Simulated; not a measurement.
# LaS, PBE: a self-consistent calculation at fixed positions

Program: an electronic-structure code (development build), plane waves with its own PAW datasets. The cell is strained, with displaced atoms. It was generated, and needn't be a real material.

## Input

Lengths are in Å, energies in eV and positions fractional. Keys for the starting density, mixing and convergence are left out.

```yaml
crystal:
  lattice:
    - [0.025429, 2.972324, 2.97639]
    - [3.025172, 0.023601, 2.978219]
    - [3.082478, 3.031459, -0.033705]
  atoms:
    - { symbol: La, position: [0.99989, 0.006694, 0.991406] }
    - { symbol: S, position: [0.499958, 0.480683, 0.50413] }
kpoints:
  mp_grid: { grid: [5, 5, 5], shift: [0.0, 0.0, 0.0] }
magnetization:
  spin_polarized: false
scf:
  occupations: { method: gaussian, width: 0.0566 }
  lower_state_search: "off"
hamiltonian:
  pseudopotentials: { kind: paw }
  xc: pbe
basis:
  ecutwfc: 420
```

## Result

- Free energy: -7156.4286 eV per cell, -3578.2143 eV per atom (its zero depends on the PAW datasets)
- Energy extrapolated to zero smearing: -7156.4266 eV per cell
- Valence electrons: 17
- k-points at the start of the run: 63
- Spin: not polarised

Electrons near each atom are the smooth valence density's integral over a sphere (radii in Å: La 1.40, S 1.32). The spheres may overlap, only waves up to 11 Å⁻¹ are summed, and the values aren't ionic charges.

| Atom | Electrons |
|---|---|
| La 1 | 8.19 |
| S 2 | 5.37 |

Long-wave Fourier components of the smooth valence density, as its integral over the cell times exp(-iG·r), in electrons:

| h k l | d, Å | Re | Im |
|---|---|---|---|
| 0 0 1 | 3.531 | 1.71 | 0.37 |
| 1 1 1 | 3.479 | 1.69 | -0.26 |
| 0 1 0 | 3.443 | 1.68 | -0.61 |
| 1 0 0 | 3.440 | 1.65 | 0.00 |
| 0 1 1 | 3.040 | 6.80 | 0.31 |
| 1 1 0 | 2.994 | 6.59 | 0.16 |
| 1 0 1 | 2.989 | 6.59 | 0.15 |
| 1 1 2 | 2.161 | 2.99 | 0.20 |
| 1 0 -1 | 2.144 | 2.90 | -0.07 |
| 0 1 -1 | 2.128 | 2.80 | -0.01 |
| 1 2 1 | 2.122 | 2.78 | 0.18 |
| 2 1 1 | 2.103 | 2.69 | 0.12 |
| 1 -1 0 | 2.103 | 2.70 | -0.05 |
| 0 1 2 | 1.849 | 0.56 | 0.05 |

This state isn't known to be the ground state.
